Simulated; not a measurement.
# Cu5Zr, PBE: a self-consistent calculation at fixed positions

Program: an electronic-structure code (development build), plane waves with its own PAW datasets. The cell is strained, with displaced atoms. It was generated, and needn't be a real material.

## Input

Lengths are in Å, energies in eV and positions fractional. Keys for the starting density, mixing and convergence are left out.

```yaml
crystal:
  lattice:
    - [0.135375, 3.347503, 3.625587]
    - [3.669128, 0.102975, 3.657987]
    - [3.66852, 3.379295, 0.103583]
  atoms:
    - { symbol: Cu, position: [0.270023, 0.281742, 0.247205] }
    - { symbol: Cu, position: [0.634877, 0.596364, 0.658983] }
    - { symbol: Cu, position: [0.158953, 0.607817, 0.631337] }
    - { symbol: Cu, position: [0.61175, 0.622441, 0.139739] }
    - { symbol: Cu, position: [0.680179, 0.151622, 0.571675] }
    - { symbol: Zr, position: [0.026389, 0.013733, 0.964992] }
kpoints:
  mp_grid: { grid: [5, 5, 5], shift: [0.5, 0.5, 0.0] }
magnetization:
  spin_polarized: false
scf:
  occupations: { method: fermi_dirac, width: 0.0273 }
  lower_state_search: "off"
hamiltonian:
  pseudopotentials: { kind: paw }
  xc: pbe
basis:
  ecutwfc: 420
```

## Result

- Free energy: -37309.7200 eV per cell, -6218.2867 eV per atom (its zero depends on the PAW datasets)
- Energy extrapolated to zero smearing: -37309.7149 eV per cell
- Valence electrons: 107
- k-points at the start of the run: 63
- Spin: not polarised

Electrons near each atom are the smooth valence density's integral over a sphere (radii in Å: Cu 1.40, Zr 1.40). The spheres may overlap, only waves up to 11 Å⁻¹ are summed, and the values aren't ionic charges.

| Atom | Electrons |
|---|---|
| Cu 1 | 18.38 |
| Cu 2 | 18.83 |
| Cu 3 | 18.79 |
| Cu 4 | 18.88 |
| Cu 5 | 18.86 |
| Zr 6 | 9.94 |

Long-wave Fourier components of the smooth valence density, as its integral over the cell times exp(-iG·r), in electrons:

| h k l | d, Å | Re | Im |
|---|---|---|---|
| 1 1 1 | 4.163 | -12.5 | -5.00 |
| 0 0 1 | 4.009 | -16.2 | 5.63 |
| 0 1 0 | 3.998 | -23.7 | 0.88 |
| 1 0 0 | 3.959 | -15.6 | 6.28 |
| 0 1 1 | 3.597 | -9.28 | 3.57 |
| 1 1 0 | 3.587 | 4.77 | 1.30 |
| 1 0 1 | 3.310 | -9.02 | 2.11 |
| 1 2 1 | 2.589 | 17.4 | -3.87 |
| 1 0 -1 | 2.494 | 14.6 | -9.98 |
| 1 1 2 | 2.484 | 17.4 | 1.85 |
| 2 1 1 | 2.457 | 15.5 | -5.11 |
| 0 1 -1 | 2.409 | 17.3 | 7.61 |
| 1 -1 0 | 2.390 | 17.5 | 4.74 |
| 1 2 2 | 2.203 | 14.0 | -28.6 |

This state isn't known to be the ground state.
